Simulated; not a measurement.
# Ru2O4, BLYP: a self-consistent calculation at fixed positions

Program: an electronic-structure code (development build), plane waves with its own PAW datasets. The cell matches entry 2101930 of the Crystallography Open Database, at 0.977 times its volume per atom.

## Input

Lengths are in Å, energies in eV and positions fractional. Keys for the starting density, mixing and convergence are left out.

```yaml
crystal:
  lattice:
    - [4.45895245, 0.0, 0.0]
    - [0.0, 4.45895245, 0.0]
    - [0.0, 0.0, 3.08280203]
  atoms:
    - { symbol: Ru, position: [0.0, 0.0, 0.0] }
    - { symbol: Ru, position: [0.5, 0.5, 0.5] }
    - { symbol: O, position: [0.3056, 0.3056, 0.0] }
    - { symbol: O, position: [0.1944, 0.8056, 0.5] }
    - { symbol: O, position: [0.6944, 0.6944, 0.0] }
    - { symbol: O, position: [0.8056, 0.1944, 0.5] }
kpoints:
  mp_grid: { grid: [4, 4, 6], shift: [0.5, 0.5, 0.0] }
magnetization:
  spin_polarized: false
scf:
  occupations: { method: fermi_dirac }
  lower_state_search: "off"
hamiltonian:
  pseudopotentials: { kind: paw }
  xc: blyp
basis:
  ecutwfc: 420
```

## Result

- Free energy: -14059.0562 eV per cell, -2343.1760 eV per atom (its zero depends on the PAW datasets)
- Energy extrapolated to zero smearing: -14058.9949 eV per cell
- Valence electrons: 56
- k-points at the start of the run: 12
- Spin: not polarised

Electrons near each atom are the smooth valence density's integral over a sphere (radii in Å: Ru 1.40, O 0.95). The spheres may overlap, only waves up to 11 Å⁻¹ are summed, and the values aren't ionic charges.

| Atom | Electrons |
|---|---|
| Ru 1 | 15.97 |
| Ru 2 | 15.97 |
| O 3 | 5.78 |
| O 4 | 5.78 |
| O 5 | 5.78 |
| O 6 | 5.78 |

Long-wave Fourier components of the smooth valence density, as its integral over the cell times exp(-iG·r), in electrons:

| h k l | d, Å | Re | Im |
|---|---|---|---|
| 1 1 0 | 3.153 | 21.9 | 0.00 |
| 1 -1 0 | 3.153 | 21.9 | 0.00 |
| 0 1 1 | 2.536 | 10.7 | 0.00 |
| 0 1 -1 | 2.536 | 10.7 | 0.00 |
| 1 0 1 | 2.536 | 10.7 | 0.00 |
| 1 0 -1 | 2.536 | 10.7 | 0.00 |
| 0 2 0 | 2.229 | 3.17 | 0.00 |
| 2 0 0 | 2.229 | 3.17 | 0.00 |
| 1 1 1 | 2.204 | -11.9 | 0.00 |
| 1 1 -1 | 2.204 | -11.9 | 0.00 |
| 1 -1 1 | 2.204 | 11.9 | 0.00 |
| 1 -1 -1 | 2.204 | 11.9 | 0.00 |
| 1 2 0 | 1.994 | 7.37 | 0.00 |
| 1 -2 0 | 1.994 | -7.37 | 0.00 |

This state isn't known to be the ground state.
